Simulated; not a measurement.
# AuCoF6, PBE with spin-orbit coupling: a self-consistent calculation at fixed positions

Program: an electronic-structure code (development build), plane waves with its own PAW datasets. The cell is a known structure type with other elements put in, then strained and with its atoms displaced. It was generated, and needn't be a real material.

## Input

Lengths are in Å, energies in eV and positions fractional. Keys for the starting density, mixing and convergence are left out.

```yaml
crystal:
  lattice:
    - [4.99174, 0.073901, 0.057896]
    - [-2.43187, 4.36935, 0.032602]
    - [0.010636, -2.872097, 4.696712]
  atoms:
    - { symbol: Au, position: [0.993966, 0.001709, 0.016473] }
    - { symbol: Co, position: [0.489702, 0.987995, 0.489178], spin: 3, spin_axis: [0.79838, 0.3821, -0.46539] }
    - { symbol: F, position: [0.227568, 0.885061, 0.730931] }
    - { symbol: F, position: [0.883231, 0.105612, 0.743585] }
    - { symbol: F, position: [0.631081, 0.519948, 0.754733] }
    - { symbol: F, position: [0.784099, 0.132912, 0.24596] }
    - { symbol: F, position: [0.152145, 0.891025, 0.251745] }
    - { symbol: F, position: [0.355728, 0.482394, 0.223099] }
kpoints:
  mp_grid: { grid: [4, 5, 4], shift: [0.0, 0.0, 0.0] }
magnetization:
  noncollinear: true
  spin_orbit: true
scf:
  occupations: { method: fermi_dirac }
hamiltonian:
  pseudopotentials: { kind: paw_fr }
  xc: pbe
basis:
  ecutwfc: 420
```

## Result

- Free energy: -23155.2594 eV per cell, -2894.4074 eV per atom (its zero depends on the PAW datasets)
- Energy extrapolated to zero smearing: -23155.1942 eV per cell
- Valence electrons: 78
- k-points at the start of the run: 80
- Spin: spinor wavefunctions
- Total spin moment of the cell: about (-1.1, 0.7, -1.6) μB

Electrons near each atom are the smooth valence density's integral over a sphere (radii in Å: Au 1.40, Co 1.39, F 0.96). The spheres may overlap, only waves up to 11 Å⁻¹ are summed, and the values aren't ionic charges. The spin moments are the program's own, under a smooth weight round each atom that overlaps its neighbours', so an atom can show some of a neighbour's spin and they needn't add up to the total.

| Atom | Electrons | Spin moment (x, y, z), μB |
|---|---|---|
| Au 1 | 18.91 | 0.19, -0.11, 0.26 |
| Co 2 | 16.63 | -1.28, 0.80, -1.85 |
| F 3 | 6.73 | -0.07, 0.04, -0.10 |
| F 4 | 6.72 | 0.00, 0.00, -0.01 |
| F 5 | 6.70 | 0.01, 0.00, 0.00 |
| F 6 | 6.88 | -0.02, 0.01, -0.03 |
| F 7 | 6.78 | -0.06, 0.04, -0.09 |
| F 8 | 6.73 | -0.01, 0.01, -0.02 |

Long-wave Fourier components of the smooth valence density, as its integral over the cell times exp(-iG·r), in electrons:

| h k l | d, Å | Re | Im |
|---|---|---|---|
| 0 0 1 | 4.736 | 0.75 | -2.39 |
| 1 0 0 | 4.239 | 2.51 | -1.73 |
| 0 1 -1 | 4.174 | 0.49 | 0.12 |
| 1 -1 0 | 4.099 | 2.80 | 1.03 |
| 0 1 0 | 3.789 | 32.8 | 0.61 |
| 1 0 -1 | 3.684 | 31.7 | 1.77 |
| 1 -1 1 | 3.681 | 33.6 | 3.30 |
| 1 0 1 | 2.809 | 16.2 | 1.06 |
| 0 1 -2 | 2.728 | 16.7 | 1.60 |
| 1 -1 -1 | 2.728 | 17.9 | -0.15 |
| 1 1 -1 | 2.563 | 8.96 | 3.24 |
| 1 -2 1 | 2.499 | 8.98 | -0.18 |
| 2 -1 0 | 2.495 | 5.62 | 3.22 |
| 0 1 1 | 2.418 | -4.99 | -2.77 |

This state isn't known to be the ground state.
